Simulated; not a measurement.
# V4Zr2, a composed functional: a self-consistent calculation at fixed positions

Program: an electronic-structure code (development build), plane waves with its own PAW datasets. The cell is strained, with displaced atoms. It was generated, and needn't be a real material.

## Input

Lengths are in Å, energies in eV and positions fractional. Keys for the starting density, mixing and convergence are left out.

```yaml
crystal:
  lattice:
    - [0.053334, 3.750326, 3.683246]
    - [3.585687, 0.047979, 3.688601]
    - [3.567436, 3.737431, 0.06623]
  atoms:
    - { symbol: V, position: [0.635594, 0.59751, 0.634628] }
    - { symbol: V, position: [0.125966, 0.63974, 0.621642] }
    - { symbol: V, position: [0.607258, 0.642645, 0.136713] }
    - { symbol: V, position: [0.613511, 0.147556, 0.629586] }
    - { symbol: Zr, position: [0.97911, 0.008004, 0.973305] }
    - { symbol: Zr, position: [0.26736, 0.25595, 0.227599] }
kpoints:
  mp_grid: { grid: [4, 4, 4], shift: [0.5, 0.5, 0.5] }
magnetization:
  spin_polarized: false
scf:
  occupations: { method: fermi_dirac }
  lower_state_search: "off"
hamiltonian:
  pseudopotentials: { kind: paw }
  xc: { exchange: r2scan, correlation: pbesol }
basis:
  ecutwfc: 500
```

## Result

- Free energy: -20085.2659 eV per cell, -3347.5443 eV per atom (its zero depends on the PAW datasets)
- Energy extrapolated to zero smearing: -20085.0959 eV per cell
- Valence electrons: 76
- k-points at the start of the run: 32
- Spin: not polarised

Electrons near each atom are the smooth valence density's integral over a sphere (radii in Å: V 1.40, Zr 1.40). The spheres may overlap, only waves up to 11 Å⁻¹ are summed, and the values aren't ionic charges.

| Atom | Electrons |
|---|---|
| V 1 | 12.53 |
| V 2 | 12.51 |
| V 3 | 12.52 |
| V 4 | 12.55 |
| Zr 5 | 10.17 |
| Zr 6 | 10.18 |

Long-wave Fourier components of the smooth valence density, as its integral over the cell times exp(-iG·r), in electrons:

| h k l | d, Å | Re | Im |
|---|---|---|---|
| 1 1 1 | 4.266 | -8.61 | -2.00 |
| 0 1 0 | 4.194 | -7.30 | 4.95 |
| 1 0 0 | 4.182 | -8.05 | 6.42 |
| 0 0 1 | 4.164 | -5.26 | 7.69 |
| 1 0 1 | 3.719 | -1.65 | 2.03 |
| 1 1 0 | 3.652 | 2.71 | 1.65 |
| 0 1 1 | 3.549 | 3.73 | -0.11 |
| 2 1 1 | 2.627 | 9.59 | 2.12 |
| 0 1 -1 | 2.585 | 9.34 | 0.09 |
| 1 1 2 | 2.580 | 9.28 | 2.39 |
| 1 2 1 | 2.571 | 9.73 | -1.70 |
| 1 -1 0 | 2.556 | 9.29 | -1.78 |
| 1 0 -1 | 2.520 | 9.36 | -1.75 |
| 2 1 2 | 2.250 | 12.0 | -11.5 |

This state isn't known to be the ground state.
